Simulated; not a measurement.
# Br4SK2, r2SCANh: a self-consistent calculation at fixed positions

Program: an electronic-structure code (development build), plane waves with its own PAW datasets. The cell is a known structure type with other elements put in, at an estimated volume. It was generated, and needn't be a real material.

## Input

Lengths are in Å, energies in eV and positions fractional. Keys for the starting density, mixing and convergence are left out.

```yaml
crystal:
  lattice:
    - [7.430477, 0.0, 0.0]
    - [0.0, 7.430477, 0.0]
    - [0.0, 0.0, 4.321491]
  atoms:
    - { symbol: Br, position: [0.23323, 0.23323, 0.0] }
    - { symbol: Br, position: [0.76677, 0.23323, 0.0] }
    - { symbol: Br, position: [0.76677, 0.76677, 0.0] }
    - { symbol: Br, position: [0.23323, 0.76677, 0.0] }
    - { symbol: S, position: [0.0, 0.0, 0.0] }
    - { symbol: K, position: [0.5, 0.0, 0.5] }
    - { symbol: K, position: [0.0, 0.5, 0.5] }
kpoints:
  mp_grid: { grid: [1, 1, 3], shift: [0, 0, 0] }
magnetization:
  spin_polarized: false
scf:
  occupations: { method: fermi_dirac }
hamiltonian:
  pseudopotentials: { kind: paw }
  xc: r2scanh
basis:
  ecutwfc: 500
```

## Result

The hybrid ran on the mesh above. Its free energy and density were then corrected to a 3×3×4 mesh, by adding the change that an r2SCAN run showed between the two meshes.

- Free energy: -15168.6820 eV per cell, -2166.9546 eV per atom (its zero depends on the PAW datasets)
- Valence electrons: 52
- k-points at the start of the run: 2
- Spin: not polarised

Electrons near each atom are the smooth valence density's integral over a sphere (radii in Å: Br 1.40, S 1.32, K 1.40). The spheres may overlap, only waves up to 11 Å⁻¹ are summed, and the values aren't ionic charges.

| Atom | Electrons |
|---|---|
| Br 1 | 6.10 |
| Br 2 | 6.10 |
| Br 3 | 6.10 |
| Br 4 | 6.10 |
| S 5 | 5.12 |
| K 6 | 7.81 |
| K 7 | 7.81 |

Long-wave Fourier components of the smooth valence density, as its integral over the cell times exp(-iG·r), in electrons:

| h k l | d, Å | Re | Im |
|---|---|---|---|
| 0 1 0 | 7.431 | 7.77 | 0.00 |
| 1 0 0 | 7.431 | 7.77 | 0.00 |
| 1 1 0 | 5.254 | -9.44 | 0.00 |
| 1 -1 0 | 5.254 | -9.44 | 0.00 |
| 0 0 1 | 4.322 | 9.25 | 0.00 |
| 0 1 1 | 3.736 | 4.91 | 0.00 |
| 0 1 -1 | 3.736 | 4.91 | 0.00 |
| 1 0 1 | 3.736 | 4.91 | 0.00 |
| 1 0 -1 | 3.736 | 4.91 | 0.00 |
| 0 2 0 | 3.715 | -0.27 | 0.00 |
| 2 0 0 | 3.715 | -0.27 | 0.00 |
| 1 1 1 | 3.338 | 13.9 | 0.00 |
| 1 1 -1 | 3.338 | 13.9 | 0.00 |
| 1 -1 1 | 3.338 | 13.9 | 0.00 |

This state isn't known to be the ground state.
